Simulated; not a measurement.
# K2Al2Ni8, r2SCAN: a self-consistent calculation at fixed positions

Program: an electronic-structure code (development build), plane waves with its own PAW datasets. The cell is a known structure type with other elements put in, at an estimated volume. It was generated, and needn't be a real material.

## Input

Lengths are in Å, energies in eV and positions fractional. Keys for the starting density, mixing and convergence are left out.

```yaml
crystal:
  lattice:
    - [0.0, 5.593187, 0.0]
    - [5.593187, 0.0, 0.0]
    - [2.796594, 2.796594, -6.114292]
  atoms:
    - { symbol: K, position: [0.375, 0.125, 0.75] }
    - { symbol: K, position: [0.625, 0.875, 0.25] }
    - { symbol: Al, position: [0.875, 0.625, 0.75] }
    - { symbol: Al, position: [0.125, 0.375, 0.25] }
    - { symbol: Ni, position: [0.6367, 0.3026, 0.92] }
    - { symbol: Ni, position: [0.8026, 0.4433, 0.42] }
    - { symbol: Ni, position: [0.9433, 0.7774, 0.92] }
    - { symbol: Ni, position: [0.2774, 0.1367, 0.42] }
    - { symbol: Ni, position: [0.3633, 0.6974, 0.08] }
    - { symbol: Ni, position: [0.1974, 0.5567, 0.58] }
    - { symbol: Ni, position: [0.0567, 0.2226, 0.08] }
    - { symbol: Ni, position: [0.7226, 0.8633, 0.58] }
kpoints:
  mp_grid: { grid: [4, 4, 3], shift: [0.5, 0.5, 0.5] }
magnetization:
  spin_polarized: false
scf:
  occupations: { method: fermi_dirac }
  lower_state_search: "off"
hamiltonian:
  pseudopotentials: { kind: paw }
  xc: r2scan
basis:
  ecutwfc: 500
```

## Result

- Free energy: -50906.0423 eV per cell, -4242.1702 eV per atom (its zero depends on the PAW datasets)
- Energy extrapolated to zero smearing: -50905.9139 eV per cell
- Valence electrons: 168
- k-points at the start of the run: 24
- Spin: not polarised

Electrons near each atom are the smooth valence density's integral over a sphere (radii in Å: K 1.40, Al 1.40, Ni 1.38). The spheres may overlap, only waves up to 11 Å⁻¹ are summed, and the values aren't ionic charges.

| Atom | Electrons |
|---|---|
| K 1 | 8.25 |
| K 2 | 8.25 |
| Al 3 | 5.05 |
| Al 4 | 5.05 |
| Ni 5 | 17.57 |
| Ni 6 | 17.57 |
| Ni 7 | 17.57 |
| Ni 8 | 17.57 |
| Ni 9 | 17.57 |
| Ni 10 | 17.57 |
| Ni 11 | 17.57 |
| Ni 12 | 17.57 |

Long-wave Fourier components of the smooth valence density, as its integral over the cell times exp(-iG·r), in electrons:

| h k l | d, Å | Re | Im |
|---|---|---|---|
| 0 1 0 | 5.086 | -6.90 | 0.00 |
| 0 1 1 | 5.086 | -6.90 | 0.00 |
| 1 0 0 | 5.086 | 6.90 | 0.00 |
| 1 0 1 | 5.086 | -6.90 | 0.00 |
| 1 -1 1 | 3.321 | 15.0 | 0.00 |
| 1 -1 -1 | 3.321 | -15.0 | 0.00 |
| 1 1 0 | 3.321 | -15.0 | 0.00 |
| 1 1 2 | 3.321 | 15.0 | 0.00 |
| 0 1 2 | 3.294 | 12.4 | 0.00 |
| 0 1 -1 | 3.294 | 12.4 | 0.00 |
| 1 0 2 | 3.294 | -12.4 | 0.00 |
| 1 0 -1 | 3.294 | 12.4 | 0.00 |
| 0 0 2 | 3.057 | 47.3 | 0.00 |
| 0 2 1 | 2.797 | -60.0 | 0.00 |

This state isn't known to be the ground state.
